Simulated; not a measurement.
# Ni4Yb2, PBE: a self-consistent calculation at fixed positions

Program: an electronic-structure code (development build), plane waves with its own PAW datasets. The cell is a known structure type with other elements put in, then strained and with its atoms displaced. It was generated, and needn't be a real material.

## Input

Lengths are in Å, energies in eV and positions fractional. Keys for the starting density, mixing and convergence are left out.

```yaml
crystal:
  lattice:
    - [-0.005958, 3.593745, 3.596196]
    - [3.587348, -0.001373, 3.59161]
    - [3.593502, 3.595313, -0.007526]
  atoms:
    - { symbol: Ni, position: [0.655295, 0.623034, 0.646957] }
    - { symbol: Ni, position: [0.165244, 0.619004, 0.590003] }
    - { symbol: Ni, position: [0.579767, 0.667194, 0.098857] }
    - { symbol: Ni, position: [0.615614, 0.177363, 0.625786] }
    - { symbol: Yb, position: [0.008744, 0.990946, 0.991359] }
    - { symbol: Yb, position: [0.254619, 0.285964, 0.225044] }
kpoints:
  mp_grid: { grid: [4, 4, 4], shift: [0.5, 0.0, 0.5] }
magnetization:
  spin_polarized: false
scf:
  occupations: { method: fermi_dirac }
  lower_state_search: "off"
hamiltonian:
  pseudopotentials: { kind: paw }
  xc: pbe
basis:
  ecutwfc: 420
```

## Result

- Free energy: -50950.2878 eV per cell, -8491.7146 eV per atom (its zero depends on the PAW datasets)
- Energy extrapolated to zero smearing: -50950.0908 eV per cell
- Valence electrons: 120
- k-points at the start of the run: 32
- Spin: not polarised

Electrons near each atom are the smooth valence density's integral over a sphere (radii in Å: Ni 1.38, Yb 1.40). The spheres may overlap, only waves up to 11 Å⁻¹ are summed, and the values aren't ionic charges.

| Atom | Electrons |
|---|---|
| Ni 1 | 17.77 |
| Ni 2 | 17.76 |
| Ni 3 | 17.82 |
| Ni 4 | 17.74 |
| Yb 5 | 22.22 |
| Yb 6 | 22.21 |

Long-wave Fourier components of the smooth valence density, as its integral over the cell times exp(-iG·r), in electrons:

| h k l | d, Å | Re | Im |
|---|---|---|---|
| 0 0 1 | 4.157 | 1.57 | 4.63 |
| 1 0 0 | 4.155 | -7.27 | -3.14 |
| 0 1 0 | 4.148 | -8.37 | 3.17 |
| 1 1 1 | 4.146 | 1.79 | -4.04 |
| 1 1 0 | 3.598 | 5.36 | 3.97 |
| 1 0 1 | 3.595 | -9.77 | -2.99 |
| 0 1 1 | 3.593 | 8.18 | 2.98 |
| 1 0 -1 | 2.547 | 30.5 | 0.00 |
| 0 1 -1 | 2.544 | 29.7 | 3.31 |
| 2 1 1 | 2.542 | 29.6 | 10.2 |
| 1 1 2 | 2.542 | 30.4 | 3.03 |
| 1 -1 0 | 2.542 | 28.3 | 4.09 |
| 1 2 1 | 2.538 | 31.2 | 7.29 |
| 1 1 -1 | 2.172 | 16.2 | -33.4 |

This state isn't known to be the ground state.
